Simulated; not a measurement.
# Mo2Se8P2, r2SCAN: a self-consistent calculation at fixed positions

Program: an electronic-structure code (development build), plane waves with its own PAW datasets. The cell is a known structure type with other elements put in, at an estimated volume. It was generated, and needn't be a real material.

## Input

Lengths are in Å, energies in eV and positions fractional. Keys for the starting density, mixing and convergence are left out.

```yaml
crystal:
  lattice:
    - [5.873069, 0.0, 0.0]
    - [0.0, 5.935882, 0.0]
    - [0.0, 0.0, 9.47438]
  atoms:
    - { symbol: Mo, position: [0.5, 0.0, 0.5] }
    - { symbol: Se, position: [0.2, 0.26, 0.125] }
    - { symbol: Se, position: [0.8, 0.74, 0.125] }
    - { symbol: Se, position: [0.2, 0.74, 0.875] }
    - { symbol: Se, position: [0.8, 0.26, 0.875] }
    - { symbol: Mo, position: [0.0, 0.0, 0.0] }
    - { symbol: Se, position: [0.74, 0.8, 0.63] }
    - { symbol: Se, position: [0.26, 0.2, 0.63] }
    - { symbol: Se, position: [0.74, 0.2, 0.37] }
    - { symbol: Se, position: [0.26, 0.8, 0.37] }
    - { symbol: P, position: [0.0, 0.5, 0.0] }
    - { symbol: P, position: [0.0, 0.0, 0.5] }
kpoints:
  mp_grid: { grid: [3, 3, 2], shift: [0.0, 0.5, 0.5] }
magnetization:
  spin_polarized: false
scf:
  occupations: { method: fermi_dirac, width: 0.1248 }
  lower_state_search: "off"
hamiltonian:
  pseudopotentials: { kind: paw }
  xc: r2scan
basis:
  ecutwfc: 500
```

## Result

- Free energy: -55276.5957 eV per cell, -4606.3830 eV per atom (its zero depends on the PAW datasets)
- Energy extrapolated to zero smearing: -55276.4011 eV per cell
- Valence electrons: 166
- k-points at the start of the run: 4
- Spin: not polarised

Electrons near each atom are the smooth valence density's integral over a sphere (radii in Å: Mo 1.40, Se 1.40, P 1.39). The spheres may overlap, only waves up to 11 Å⁻¹ are summed, and the values aren't ionic charges.

| Atom | Electrons |
|---|---|
| Mo 1 | 13.52 |
| Se 2 | 15.34 |
| Se 3 | 15.34 |
| Se 4 | 15.34 |
| Se 5 | 15.34 |
| Mo 6 | 13.24 |
| Se 7 | 15.31 |
| Se 8 | 15.31 |
| Se 9 | 15.31 |
| Se 10 | 15.31 |
| P 11 | 5.20 |
| P 12 | 4.77 |

Long-wave Fourier components of the smooth valence density, as its integral over the cell times exp(-iG·r), in electrons:

| h k l | d, Å | Re | Im |
|---|---|---|---|
| 0 0 1 | 9.474 | 1.43 | 0.00 |
| 0 1 0 | 5.936 | 37.6 | 0.00 |
| 1 0 0 | 5.873 | 21.5 | 0.00 |
| 0 1 1 | 5.030 | -20.6 | 0.00 |
| 0 1 -1 | 5.030 | -20.6 | 0.00 |
| 1 0 1 | 4.992 | 36.4 | 0.00 |
| 1 0 -1 | 4.992 | 36.4 | 0.00 |
| 0 0 2 | 4.737 | 24.7 | 0.00 |
| 1 1 0 | 4.175 | -2.04 | 0.00 |
| 1 -1 0 | 4.175 | -2.04 | 0.00 |
| 1 1 1 | 3.820 | 14.1 | -0.98 |
| 1 1 -1 | 3.820 | 14.1 | 0.98 |
| 1 -1 1 | 3.820 | 14.1 | 0.98 |
| 1 -1 -1 | 3.820 | 14.1 | -0.98 |

This state isn't known to be the ground state.
